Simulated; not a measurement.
# I16Be7V, r2SCAN: a self-consistent calculation at fixed positions

Program: an electronic-structure code (development build), plane waves with its own PAW datasets. The cell is a crystal's, with a point defect. It was generated, and needn't be a real material.

## Input

Lengths are in Å, energies in eV and positions fractional. Keys for the starting density, mixing and convergence are left out.

```yaml
crystal:
  lattice:
    - [5.982968, 0.269049, 5.954566]
    - [6.137705, 0.244163, -6.109047]
    - [0.481951, 11.32111, 0.023332]
  atoms:
    - { symbol: I, position: [0.597203, 0.609483, 0.11464] }
    - { symbol: I, position: [0.619329, 0.109605, 0.621843] }
    - { symbol: I, position: [0.127792, 0.123343, 0.116804] }
    - { symbol: I, position: [0.1238, 0.622562, 0.611688] }
    - { symbol: I, position: [0.889569, 0.390066, 0.378732] }
    - { symbol: I, position: [0.895502, 0.889128, 0.863794] }
    - { symbol: I, position: [0.367616, 0.898156, 0.377776] }
    - { symbol: I, position: [0.383288, 0.383223, 0.867216] }
    - { symbol: I, position: [0.866242, 0.871964, 0.372729] }
    - { symbol: I, position: [0.868247, 0.352059, 0.891638] }
    - { symbol: I, position: [0.358942, 0.349366, 0.388196] }
    - { symbol: I, position: [0.343674, 0.864152, 0.884046] }
    - { symbol: I, position: [0.62162, 0.119527, 0.124409] }
    - { symbol: I, position: [0.63938, 0.655119, 0.619551] }
    - { symbol: I, position: [0.131339, 0.637223, 0.116713] }
    - { symbol: I, position: [0.148813, 0.128886, 0.610344] }
    - { symbol: Be, position: [0.629799, 0.373727, 0.998062] }
    - { symbol: Be, position: [0.635532, 0.882742, 0.502021] }
    - { symbol: Be, position: [0.121009, 0.881568, 0.996701] }
    - { symbol: Be, position: [0.127334, 0.387896, 0.503938] }
    - { symbol: Be, position: [0.88523, 0.12801, 0.999948] }
    - { symbol: Be, position: [0.880101, 0.641701, 0.493563] }
    - { symbol: V, position: [0.378057, 0.609162, 0.002769] }
    - { symbol: Be, position: [0.364602, 0.121103, 0.495051] }
kpoints:
  mp_grid: { grid: [2, 2, 2], shift: [0.5, 0.0, 0.0] }
magnetization:
  spin_polarized: false
scf:
  occupations: { method: methfessel_paxton, width: 0.1401 }
  lower_state_search: "off"
hamiltonian:
  pseudopotentials: { kind: paw }
  xc: r2scan
basis:
  ecutwfc: 500
```

## Result

- Free energy: -124029.2030 eV per cell, -5167.8835 eV per atom (its zero depends on the PAW datasets)
- Energy extrapolated to zero smearing: -124029.1933 eV per cell
- Valence electrons: 299
- k-points at the start of the run: 4
- Spin: not polarised

Electrons near each atom are the smooth valence density's integral over a sphere (radii in Å: I 1.40, Be 1.31, V 1.40). The spheres may overlap, only waves up to 11 Å⁻¹ are summed, and the values aren't ionic charges.

| Atom | Electrons |
|---|---|
| I 1 | 15.27 |
| I 2 | 15.13 |
| I 3 | 15.12 |
| I 4 | 15.13 |
| I 5 | 15.11 |
| I 6 | 15.11 |
| I 7 | 15.13 |
| I 8 | 15.15 |
| I 9 | 15.18 |
| I 10 | 15.23 |
| I 11 | 15.24 |
| I 12 | 15.25 |
| I 13 | 15.10 |
| I 14 | 15.18 |
| I 15 | 15.24 |
| I 16 | 15.23 |
| Be 17 | 1.71 |
| Be 18 | 1.80 |
| Be 19 | 1.90 |
| Be 20 | 1.80 |
| Be 21 | 1.75 |
| Be 22 | 1.72 |
| V 23 | 12.62 |
| Be 24 | 2.15 |

Long-wave Fourier components of the smooth valence density, as its integral over the cell times exp(-iG·r), in electrons:

| h k l | d, Å | Re | Im |
|---|---|---|---|
| 0 0 1 | 11.290 | 9.21 | -0.23 |
| 0 1 0 | 8.649 | -1.21 | 6.11 |
| 1 0 0 | 8.428 | -6.26 | -15.7 |
| 0 1 1 | 7.062 | -12.9 | 6.46 |
| 1 0 1 | 6.968 | -8.84 | -7.22 |
| 0 1 -1 | 6.686 | -8.46 | 5.22 |
| 1 0 -1 | 6.558 | -7.04 | -7.26 |
| 1 1 0 | 6.042 | 8.06 | 2.37 |
| 1 -1 0 | 6.030 | 1.71 | 6.73 |
| 0 0 2 | 5.645 | 36.3 | -0.25 |
| 1 1 1 | 5.526 | 40.7 | 2.01 |
| 1 -1 1 | 5.332 | -2.76 | 14.7 |
| 1 -1 -1 | 5.306 | 0.25 | 7.80 |
| 1 1 -1 | 5.149 | 46.0 | -7.02 |

This state isn't known to be the ground state.
